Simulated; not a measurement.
# Lu4Cd4Au4, a composed functional: a self-consistent calculation at fixed positions

Program: an electronic-structure code (development build), plane waves with its own PAW datasets. The cell is a known structure type with other elements put in, at an estimated volume. It was generated, and needn't be a real material.

## Input

Lengths are in Å, energies in eV and positions fractional. Keys for the starting density, mixing and convergence are left out.

```yaml
crystal:
  lattice:
    - [7.391113, 0.0, 0.0]
    - [0.0, 4.373611, 0.0]
    - [0.0, 0.0, 8.847434]
  atoms:
    - { symbol: Lu, position: [0.04325, 0.25, 0.6799] }
    - { symbol: Lu, position: [0.45675, 0.75, 0.1799] }
    - { symbol: Lu, position: [0.54325, 0.25, 0.8201] }
    - { symbol: Lu, position: [0.95675, 0.75, 0.3201] }
    - { symbol: Cd, position: [0.1398, 0.25, 0.05949] }
    - { symbol: Cd, position: [0.3602, 0.75, 0.55949] }
    - { symbol: Cd, position: [0.6398, 0.25, 0.44051] }
    - { symbol: Cd, position: [0.8602, 0.75, 0.94051] }
    - { symbol: Au, position: [0.24977, 0.25, 0.36901] }
    - { symbol: Au, position: [0.25023, 0.75, 0.86901] }
    - { symbol: Au, position: [0.74977, 0.25, 0.13099] }
    - { symbol: Au, position: [0.75023, 0.75, 0.63099] }
kpoints:
  mp_grid: { grid: [3, 4, 2], shift: [0.0, 0.0, 0.5] }
magnetization:
  spin_polarized: false
scf:
  occupations: { method: fermi_dirac }
  lower_state_search: "off"
hamiltonian:
  pseudopotentials: { kind: paw }
  xc: { exchange: { rpw86: 0.23, pbe: 0.77 }, correlation: lyp }
basis:
  ecutwfc: 420
```

## Result

- Free energy: -144617.5444 eV per cell, -12051.4620 eV per atom (its zero depends on the PAW datasets)
- Energy extrapolated to zero smearing: -144617.4133 eV per cell
- Valence electrons: 256
- k-points at the start of the run: 6
- Spin: not polarised

Electrons near each atom are the smooth valence density's integral over a sphere (radii in Å: Lu 1.40, Cd 1.40, Au 1.40). The spheres may overlap, only waves up to 11 Å⁻¹ are summed, and the values aren't ionic charges.

| Atom | Electrons |
|---|---|
| Lu 1 | 22.71 |
| Lu 2 | 22.71 |
| Lu 3 | 22.71 |
| Lu 4 | 22.71 |
| Cd 5 | 18.81 |
| Cd 6 | 18.81 |
| Cd 7 | 18.81 |
| Cd 8 | 18.81 |
| Au 9 | 17.91 |
| Au 10 | 17.91 |
| Au 11 | 17.91 |
| Au 12 | 17.91 |

Long-wave Fourier components of the smooth valence density, as its integral over the cell times exp(-iG·r), in electrons:

| h k l | d, Å | Re | Im |
|---|---|---|---|
| 1 0 1 | 5.672 | 5.81 | 0.00 |
| 1 0 -1 | 5.672 | 5.81 | 0.00 |
| 0 0 2 | 4.424 | -8.34 | 0.00 |
| 0 1 1 | 3.921 | 6.00 | 0.00 |
| 0 1 -1 | 3.921 | -6.00 | 0.00 |
| 1 0 2 | 3.796 | 7.49 | 0.00 |
| 1 0 -2 | 3.796 | -7.49 | 0.00 |
| 2 0 0 | 3.696 | -1.02 | 0.00 |
| 1 1 1 | 3.464 | 1.95 | 0.00 |
| 1 1 -1 | 3.464 | 1.95 | 0.00 |
| 1 -1 1 | 3.464 | -1.95 | 0.00 |
| 1 -1 -1 | 3.464 | -1.95 | 0.00 |
| 2 0 1 | 3.410 | 13.2 | 0.00 |
| 2 0 -1 | 3.410 | -13.2 | 0.00 |

This state isn't known to be the ground state.
